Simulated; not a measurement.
# RuLi2H6, PBE: a self-consistent calculation at fixed positions

Program: an electronic-structure code (development build), plane waves with its own PAW datasets. The cell is a known structure type with other elements put in, then strained and with its atoms displaced. It was generated, and needn't be a real material.

## Input

Lengths are in Å, energies in eV and positions fractional. Keys for the starting density, mixing and convergence are left out.

```yaml
crystal:
  lattice:
    - [-0.003608, 3.287391, 3.290292]
    - [3.279881, 0.000656, 3.286029]
    - [3.284782, 3.288029, -0.004245]
  atoms:
    - { symbol: Ru, position: [0.997343, 0.02121, 0.998582] }
    - { symbol: Li, position: [0.284455, 0.238944, 0.219963] }
    - { symbol: Li, position: [0.782644, 0.735249, 0.724085] }
    - { symbol: H, position: [0.809731, 0.244944, 0.224825] }
    - { symbol: H, position: [0.196551, 0.7668, 0.285328] }
    - { symbol: H, position: [0.203627, 0.814887, 0.805227] }
    - { symbol: H, position: [0.779197, 0.241858, 0.771273] }
    - { symbol: H, position: [0.242414, 0.184007, 0.803829] }
    - { symbol: H, position: [0.787937, 0.777592, 0.233555] }
kpoints:
  mp_grid: { grid: [5, 5, 5], shift: [0.0, 0.5, 0.5] }
magnetization:
  spin_polarized: false
scf:
  occupations: { method: fermi_dirac }
  lower_state_search: "off"
hamiltonian:
  pseudopotentials: { kind: paw }
  xc: pbe
basis:
  ecutwfc: 420
```

## Result

- Free energy: -6378.4310 eV per cell, -708.7146 eV per atom (its zero depends on the PAW datasets)
- Energy extrapolated to zero smearing: -6378.3490 eV per cell
- Valence electrons: 28
- k-points at the start of the run: 63
- Spin: not polarised

Electrons near each atom are the smooth valence density's integral over a sphere (radii in Å: Ru 1.40, Li 1.40, H 0.66). The spheres may overlap, only waves up to 11 Å⁻¹ are summed, and the values aren't ionic charges.

| Atom | Electrons |
|---|---|
| Ru 1 | 16.80 |
| Li 2 | 2.69 |
| Li 3 | 2.72 |
| H 4 | 0.75 |
| H 5 | 0.69 |
| H 6 | 0.97 |
| H 7 | 0.80 |
| H 8 | 0.91 |
| H 9 | 0.76 |

Long-wave Fourier components of the smooth valence density, as its integral over the cell times exp(-iG·r), in electrons:

| h k l | d, Å | Re | Im |
|---|---|---|---|
| 0 0 1 | 3.800 | 12.3 | 0.05 |
| 1 0 0 | 3.799 | 12.7 | 0.17 |
| 1 1 1 | 3.793 | 12.2 | -1.38 |
| 0 1 0 | 3.792 | 12.3 | -1.54 |
| 1 1 0 | 3.290 | 8.07 | -1.03 |
| 1 0 1 | 3.287 | 7.99 | -0.04 |
| 0 1 1 | 3.284 | 8.23 | -2.21 |
| 1 0 -1 | 2.327 | 9.36 | -0.93 |
| 2 1 1 | 2.326 | 9.40 | -1.32 |
| 0 1 -1 | 2.325 | 9.45 | -1.91 |
| 1 1 2 | 2.324 | 9.45 | 0.56 |
| 1 -1 0 | 2.323 | 9.40 | -0.36 |
| 1 2 1 | 2.321 | 9.46 | -0.99 |
| 1 1 -1 | 1.985 | 5.12 | -0.96 |

This state isn't known to be the ground state.
